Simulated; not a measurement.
# Te4Pb2Ge, r2SCAN: a self-consistent calculation at fixed positions

Program: an electronic-structure code (development build), plane waves with its own PAW datasets. The cell is a known structure type with other elements put in, at an estimated volume. It was generated, and needn't be a real material.

## Input

Lengths are in Å, energies in eV and positions fractional. Keys for the starting density, mixing and convergence are left out.

```yaml
crystal:
  lattice:
    - [4.281036, 0.0, 0.0]
    - [-2.140518, 3.707487, 0.0]
    - [-2.140518, 1.235829, 13.069832]
  atoms:
    - { symbol: Te, position: [0.289, 0.711, 0.867] }
    - { symbol: Te, position: [0.711, 0.289, 0.133] }
    - { symbol: Pb, position: [0.425, 0.575, 0.275] }
    - { symbol: Pb, position: [0.575, 0.425, 0.725] }
    - { symbol: Ge, position: [0.0, 0.0, 0.0] }
    - { symbol: Te, position: [0.136, 0.864, 0.408] }
    - { symbol: Te, position: [0.864, 0.136, 0.592] }
kpoints:
  mp_grid: { grid: [5, 5, 2], shift: [0.5, 0.5, 0.0] }
magnetization:
  spin_polarized: false
scf:
  occupations: { method: fermi_dirac }
  lower_state_search: "off"
hamiltonian:
  pseudopotentials: { kind: paw }
  xc: r2scan
basis:
  ecutwfc: 500
```

## Result

- Free energy: -56124.6662 eV per cell, -8017.8095 eV per atom (its zero depends on the PAW datasets)
- Energy extrapolated to zero smearing: -56124.5955 eV per cell
- Valence electrons: 106
- k-points at the start of the run: 18
- Spin: not polarised

Electrons near each atom are the smooth valence density's integral over a sphere (radii in Å: Te 1.40, Pb 1.40, Ge 1.40). The spheres may overlap, only waves up to 11 Å⁻¹ are summed, and the values aren't ionic charges.

| Atom | Electrons |
|---|---|
| Te 1 | 14.12 |
| Te 2 | 14.12 |
| Pb 3 | 12.00 |
| Pb 4 | 12.00 |
| Ge 5 | 12.55 |
| Te 6 | 14.07 |
| Te 7 | 14.07 |

Long-wave Fourier components of the smooth valence density, as its integral over the cell times exp(-iG·r), in electrons:

| h k l | d, Å | Re | Im |
|---|---|---|---|
| 0 0 1 | 13.070 | 4.25 | 0.00 |
| 0 0 2 | 6.535 | -1.53 | 0.00 |
| 0 0 3 | 4.357 | 4.96 | 0.00 |
| 0 1 0 | 3.691 | 3.75 | 0.00 |
| 1 0 0 | 3.691 | 3.75 | 0.00 |
| 1 -1 -1 | 3.691 | 3.74 | 0.00 |
| 0 1 1 | 3.643 | -1.22 | 0.00 |
| 1 0 -1 | 3.643 | -1.22 | 0.00 |
| 1 -1 0 | 3.643 | -1.21 | 0.00 |
| 0 1 -1 | 3.468 | -3.46 | 0.00 |
| 1 0 1 | 3.468 | -3.46 | 0.00 |
| 1 -1 -2 | 3.468 | -3.47 | 0.00 |
| 0 1 2 | 3.352 | -6.20 | 0.00 |
| 1 0 -2 | 3.352 | -6.20 | 0.00 |

This state isn't known to be the ground state.
